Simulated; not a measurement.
# Al2Te6, PBE: a self-consistent calculation at fixed positions

Program: an electronic-structure code (development build), plane waves with its own PAW datasets. The cell is a known structure type with other elements put in, at an estimated volume. It was generated, and needn't be a real material.

## Input

Lengths are in Å, energies in eV and positions fractional. Keys for the starting density, mixing and convergence are left out.

```yaml
crystal:
  lattice:
    - [6.175391, 0.0, 0.0]
    - [0.0, 6.175391, 0.0]
    - [0.0, 0.0, 6.175391]
  atoms:
    - { symbol: Al, position: [0.0, 0.0, 0.0] }
    - { symbol: Al, position: [0.5, 0.5, 0.5] }
    - { symbol: Te, position: [0.25, 0.0, 0.5] }
    - { symbol: Te, position: [0.5, 0.75, 0.0] }
    - { symbol: Te, position: [0.75, 0.0, 0.5] }
    - { symbol: Te, position: [0.5, 0.25, 0.0] }
    - { symbol: Te, position: [0.0, 0.5, 0.75] }
    - { symbol: Te, position: [0.0, 0.5, 0.25] }
kpoints:
  mp_grid: { grid: [3, 3, 3], shift: [0.5, 0.5, 0.5] }
magnetization:
  spin_polarized: false
scf:
  occupations: { method: fermi_dirac }
  lower_state_search: "off"
hamiltonian:
  pseudopotentials: { kind: paw }
  xc: pbe
basis:
  ecutwfc: 420
```

## Result

- Free energy: -42951.9437 eV per cell, -5368.9930 eV per atom (its zero depends on the PAW datasets)
- Energy extrapolated to zero smearing: -42951.7862 eV per cell
- Valence electrons: 102
- k-points at the start of the run: 4
- Spin: not polarised

Electrons near each atom are the smooth valence density's integral over a sphere (radii in Å: Al 1.40, Te 1.40). The spheres may overlap, only waves up to 11 Å⁻¹ are summed, and the values aren't ionic charges.

| Atom | Electrons |
|---|---|
| Al 1 | 1.55 |
| Al 2 | 1.55 |
| Te 3 | 13.92 |
| Te 4 | 13.92 |
| Te 5 | 13.92 |
| Te 6 | 13.92 |
| Te 7 | 13.92 |
| Te 8 | 13.92 |

Long-wave Fourier components of the smooth valence density, as its integral over the cell times exp(-iG·r), in electrons:

| h k l | d, Å | Re | Im |
|---|---|---|---|
| 0 1 1 | 4.367 | -21.6 | 0.00 |
| 0 1 -1 | 4.367 | -21.6 | 0.00 |
| 1 0 1 | 4.367 | -21.6 | 0.00 |
| 1 0 -1 | 4.367 | -21.6 | 0.00 |
| 1 1 0 | 4.367 | -21.6 | 0.00 |
| 1 -1 0 | 4.367 | -21.6 | 0.00 |
| 0 0 2 | 3.088 | 19.9 | 0.00 |
| 0 2 0 | 3.088 | 19.9 | 0.00 |
| 2 0 0 | 3.088 | 19.9 | 0.00 |
| 0 1 2 | 2.762 | 34.6 | 0.00 |
| 0 1 -2 | 2.762 | 34.6 | 0.00 |
| 0 2 1 | 2.762 | -34.6 | 0.00 |
| 0 2 -1 | 2.762 | -34.6 | 0.00 |
| 1 0 2 | 2.762 | -34.6 | 0.00 |

This state isn't known to be the ground state.
